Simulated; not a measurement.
# Pb2Mg4, r2SCAN: a self-consistent calculation at fixed positions

Program: an electronic-structure code (development build), plane waves with its own PAW datasets. The cell is strained, with displaced atoms. It was generated, and needn't be a real material.

## Input

Lengths are in Å, energies in eV and positions fractional. Keys for the starting density, mixing and convergence are left out.

```yaml
crystal:
  lattice:
    - [-6.636054, 3.266197, 3.336487]
    - [3.332831, 0.023052, 3.343043]
    - [3.360148, 3.354707, -0.004266]
  atoms:
    - { symbol: Pb, position: [0.01973, 0.008382, 0.044964] }
    - { symbol: Pb, position: [0.5038, 0.470702, 0.50897] }
    - { symbol: Mg, position: [0.11245, 0.395253, 0.370043] }
    - { symbol: Mg, position: [0.613337, 0.879386, 0.858372] }
    - { symbol: Mg, position: [0.365135, 0.09796, 0.131381] }
    - { symbol: Mg, position: [0.884956, 0.669284, 0.618199] }
kpoints:
  mp_grid: { grid: [3, 5, 5], shift: [0.5, 0.0, 0.5] }
magnetization:
  spin_polarized: false
scf:
  occupations: { method: fermi_dirac }
  lower_state_search: "off"
hamiltonian:
  pseudopotentials: { kind: paw }
  xc: r2scan
basis:
  ecutwfc: 500
```

## Result

- Free energy: -31547.8899 eV per cell, -5257.9817 eV per atom (its zero depends on the PAW datasets)
- Energy extrapolated to zero smearing: -31547.8862 eV per cell
- Valence electrons: 68
- k-points at the start of the run: 38
- Spin: not polarised

Electrons near each atom are the smooth valence density's integral over a sphere (radii in Å: Pb 1.40, Mg 1.40). The spheres may overlap, only waves up to 11 Å⁻¹ are summed, and the values aren't ionic charges.

| Atom | Electrons |
|---|---|
| Pb 1 | 12.42 |
| Pb 2 | 12.36 |
| Mg 3 | 8.94 |
| Mg 4 | 8.88 |
| Mg 5 | 8.94 |
| Mg 6 | 8.88 |

Long-wave Fourier components of the smooth valence density, as the integral over the cell of the density times exp(-iG·r), in electrons:

| h k l | d, Å | Re | Im |
|---|---|---|---|
| 1 0 0 | 7.648 | 0.72 | -2.04 |
| 1 -1 -1 | 4.037 | -0.29 | 1.20 |
| 0 0 1 | 4.036 | -1.27 | -2.28 |
| 0 1 0 | 4.026 | 2.25 | 0.65 |
| 1 0 -1 | 3.874 | 18.8 | 1.89 |
| 0 1 1 | 3.868 | 17.7 | -1.70 |
| 1 -1 0 | 3.832 | 17.1 | -2.62 |
| 2 0 0 | 3.824 | 20.9 | -2.71 |
| 1 1 0 | 3.342 | -12.3 | 0.66 |
| 2 -1 -1 | 3.332 | -12.6 | -3.88 |
| 1 0 1 | 3.326 | -13.3 | -6.14 |
| 2 0 -1 | 3.071 | -2.13 | -1.08 |
| 1 1 1 | 3.064 | -2.42 | -7.34 |
| 2 -1 0 | 3.033 | 0.38 | 1.73 |

This state isn't known to be the ground state.
